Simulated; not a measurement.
# Ag3BO3, Hartree-Fock: a self-consistent calculation at fixed positions

Program: an electronic-structure code (development build), plane waves with its own PAW datasets. The cell is strained, with displaced atoms. It was generated, and needn't be a real material.

## Input

Lengths are in Å, energies in eV and positions fractional. Keys for the starting density, mixing and convergence are left out.

```yaml
crystal:
  lattice:
    - [5.083967, 2.89455, 1.17715]
    - [-5.152626, 2.987456, 1.24294]
    - [0.046129, -5.82386, 1.062998]
  atoms:
    - { symbol: Ag, position: [0.503076, 0.48704, 0.0001] }
    - { symbol: Ag, position: [0.979859, 0.481383, 0.4837] }
    - { symbol: Ag, position: [0.492393, 0.981088, 0.497717] }
    - { symbol: B, position: [0.996689, 0.007613, 0.009144] }
    - { symbol: O, position: [0.861551, 0.141164, 0.005611] }
    - { symbol: O, position: [0.978102, 0.83753, 0.12668] }
    - { symbol: O, position: [0.176256, 0.036077, 0.903344] }
kpoints:
  mp_grid: { grid: [3, 3, 3], shift: [0, 0, 0] }
magnetization:
  spin_polarized: false
scf:
  occupations: { method: fermi_dirac, width: 0.0197 }
hamiltonian:
  pseudopotentials: { kind: paw }
  xc: hf
basis:
  ecutwfc: 420
```

## Result

The hybrid ran on the mesh above. Its free energy and density were then corrected to a 6×6×6 mesh, by adding the change that a PBE run showed between the two meshes.

- Free energy: -24430.5154 eV per cell, -3490.0736 eV per atom (its zero depends on the PAW datasets)
- Valence electrons: 78
- k-points at the start of the run: 14
- Spin: not polarised

Electrons near each atom are the smooth valence density's integral over a sphere (radii in Å: Ag 1.40, B 1.15, O 0.95). The spheres may overlap, only waves up to 11 Å⁻¹ are summed, and the values aren't ionic charges.

| Atom | Electrons |
|---|---|
| Ag 1 | 18.08 |
| Ag 2 | 17.98 |
| Ag 3 | 17.99 |
| B 4 | 4.64 |
| O 5 | 5.98 |
| O 6 | 5.88 |
| O 7 | 5.90 |

Long-wave Fourier components of the smooth valence density, as its integral over the cell times exp(-iG·r), in electrons:

| h k l | d, Å | Re | Im |
|---|---|---|---|
| 1 -1 0 | 5.117 | -8.12 | -3.73 |
| 0 1 -1 | 5.112 | -7.99 | -5.73 |
| 1 0 -1 | 5.034 | -8.22 | 3.98 |
| 0 1 0 | 3.273 | -1.82 | -1.84 |
| 1 0 0 | 3.242 | -2.18 | 1.35 |
| 0 0 1 | 3.199 | 0.07 | -2.49 |
| 1 -2 1 | 2.969 | -15.2 | 0.36 |
| 2 -1 -1 | 2.923 | -14.9 | 2.47 |
| 1 1 -2 | 2.920 | -14.9 | -1.89 |
| 1 1 -1 | 2.771 | 37.9 | 4.33 |
| 1 -1 -1 | 2.719 | 40.0 | -3.61 |
| 1 -1 1 | 2.707 | 39.2 | -1.69 |
| 2 -2 0 | 2.559 | 28.7 | -13.0 |
| 0 2 -2 | 2.556 | 29.5 | -5.54 |

This state isn't known to be the ground state.
